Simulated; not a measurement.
# Sb2P2N10, PBE: a self-consistent calculation at fixed positions

Program: an electronic-structure code (development build), plane waves with its own PAW datasets. The cell is a known structure type with other elements put in, then strained and with its atoms displaced. It was generated, and needn't be a real material.

## Input

Lengths are in Å, energies in eV and positions fractional. Keys for the starting density, mixing and convergence are left out.

```yaml
crystal:
  lattice:
    - [3.437073, 4.079046, 0.007718]
    - [3.426414, -4.070034, -0.000766]
    - [3.104072, -0.00261, -6.398667]
  atoms:
    - { symbol: Sb, position: [0.010826, 0.992051, 0.00532] }
    - { symbol: Sb, position: [0.002244, 0.006585, 0.508323] }
    - { symbol: P, position: [0.336171, 0.650565, 0.769213] }
    - { symbol: P, position: [0.673292, 0.306442, 0.252234] }
    - { symbol: "N", position: [0.848903, 0.303299, 0.394057] }
    - { symbol: "N", position: [0.662269, 0.120901, 0.148139] }
    - { symbol: "N", position: [0.115114, 0.678331, 0.628211] }
    - { symbol: "N", position: [0.306542, 0.876484, 0.87964] }
    - { symbol: "N", position: [0.625723, 0.73206, 0.604434] }
    - { symbol: "N", position: [0.274155, 0.365699, 0.898229] }
    - { symbol: "N", position: [0.389742, 0.283553, 0.39084] }
    - { symbol: "N", position: [0.723377, 0.608101, 0.107768] }
    - { symbol: "N", position: [0.915268, 0.087257, 0.748531] }
    - { symbol: "N", position: [0.103981, 0.905477, 0.251028] }
kpoints:
  mp_grid: { grid: [4, 4, 3], shift: [0.5, 0.5, 0.0] }
magnetization:
  spin_polarized: false
scf:
  occupations: { method: fermi_dirac }
  lower_state_search: "off"
hamiltonian:
  pseudopotentials: { kind: paw }
  xc: pbe
basis:
  ecutwfc: 420
```

## Result

- Free energy: -18295.4655 eV per cell, -1306.8190 eV per atom (its zero depends on the PAW datasets)
- Energy extrapolated to zero smearing: -18295.2394 eV per cell
- Valence electrons: 90
- k-points at the start of the run: 24
- Spin: not polarised

Electrons near each atom are the smooth valence density's integral over a sphere (radii in Å: Sb 1.40, P 1.39, N 1.02). The spheres may overlap, only waves up to 11 Å⁻¹ are summed, and the values aren't ionic charges.

| Atom | Electrons |
|---|---|
| Sb 1 | 14.12 |
| Sb 2 | 14.21 |
| P 3 | 8.43 |
| P 4 | 9.67 |
| N 5 | 5.05 |
| N 6 | 5.21 |
| N 7 | 4.78 |
| N 8 | 5.07 |
| N 9 | 4.98 |
| N 10 | 5.20 |
| N 11 | 4.99 |
| N 12 | 4.90 |
| N 13 | 4.89 |
| N 14 | 4.79 |

Long-wave Fourier components of the smooth valence density, as its integral over the cell times exp(-iG·r), in electrons:

| h k l | d, Å | Re | Im |
|---|---|---|---|
| 0 0 1 | 6.402 | -0.26 | -0.08 |
| 1 0 0 | 4.931 | 21.5 | -0.67 |
| 0 1 0 | 4.915 | 22.9 | -0.84 |
| 1 0 1 | 4.790 | 8.97 | -0.74 |
| 0 1 1 | 4.785 | -9.54 | 1.07 |
| 1 -1 0 | 4.074 | 19.1 | -2.30 |
| 1 -1 -1 | 3.441 | 12.9 | -3.75 |
| 1 -1 1 | 3.434 | -11.8 | -0.04 |
| 1 1 1 | 3.427 | 0.14 | -1.04 |
| 1 0 -1 | 3.381 | -12.0 | -4.45 |
| 0 1 -1 | 3.373 | 11.4 | 1.73 |
| 0 1 2 | 3.248 | 24.6 | -1.25 |
| 1 0 2 | 3.247 | 26.8 | -3.04 |
| 0 0 2 | 3.201 | 10.7 | -0.97 |

This state isn't known to be the ground state.
